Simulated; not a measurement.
# Ag2Cl2, a composed functional: a self-consistent calculation at fixed positions

Program: an electronic-structure code (development build), plane waves with its own PAW datasets. The cell is strained, with displaced atoms. It was generated, and needn't be a real material.

## Input

Lengths are in Å, energies in eV and positions fractional. Keys for the starting density, mixing and convergence are left out.

```yaml
crystal:
  lattice:
    - [-2.827762, -0.001273, 2.823517]
    - [2.822481, 0.005364, 2.818236]
    - [0.006637, 5.653291, 0.004091]
  atoms:
    - { symbol: Ag, position: [0.959651, 0.925482, 0.474883] }
    - { symbol: Ag, position: [0.495194, 0.506729, 0.017123] }
    - { symbol: Cl, position: [0.03421, 0.973595, 0.995203] }
    - { symbol: Cl, position: [0.513869, 0.492753, 0.479212] }
kpoints:
  mp_grid: { grid: [5, 5, 3], shift: [0.0, 0.0, 0.0] }
magnetization:
  spin_polarized: false
scf:
  occupations: { method: methfessel_paxton, width: 0.2622 }
  lower_state_search: "off"
hamiltonian:
  pseudopotentials: { kind: paw }
  xc: { exchange: { rpw86: 0.39, pbe: 0.61 }, correlation: pbe }
basis:
  ecutwfc: 420
```

## Result

- Free energy: -17389.7699 eV per cell, -4347.4425 eV per atom (its zero depends on the PAW datasets)
- Energy extrapolated to zero smearing: -17389.7701 eV per cell
- Valence electrons: 52
- k-points at the start of the run: 38
- Spin: not polarised

Electrons near each atom are the smooth valence density's integral over a sphere (radii in Å: Ag 1.40, Cl 1.28). The spheres may overlap, only waves up to 11 Å⁻¹ are summed, and the values aren't ionic charges.

| Atom | Electrons |
|---|---|
| Ag 1 | 17.88 |
| Ag 2 | 17.86 |
| Cl 3 | 6.19 |
| Cl 4 | 6.22 |

Long-wave Fourier components of the smooth valence density, as its integral over the cell times exp(-iG·r), in electrons:

| h k l | d, Å | Re | Im |
|---|---|---|---|
| 0 0 1 | 5.653 | 0.17 | -4.99 |
| 1 0 0 | 3.996 | -0.56 | 2.68 |
| 0 1 0 | 3.989 | -1.64 | 7.92 |
| 1 0 -1 | 3.264 | -19.0 | -4.93 |
| 0 1 1 | 3.263 | -16.4 | -4.40 |
| 1 0 1 | 3.262 | -17.9 | -4.88 |
| 0 1 -1 | 3.255 | -18.3 | -4.77 |
| 0 0 2 | 2.827 | 29.7 | 2.18 |
| 1 -1 0 | 2.825 | 30.0 | -3.30 |
| 1 1 0 | 2.821 | 27.6 | 7.59 |
| 1 -1 -1 | 2.530 | 0.47 | 5.65 |
| 1 1 1 | 2.526 | 3.92 | -10.1 |
| 1 -1 1 | 2.525 | -0.14 | -0.66 |
| 1 1 -1 | 2.523 | 1.68 | -4.60 |

This state isn't known to be the ground state.
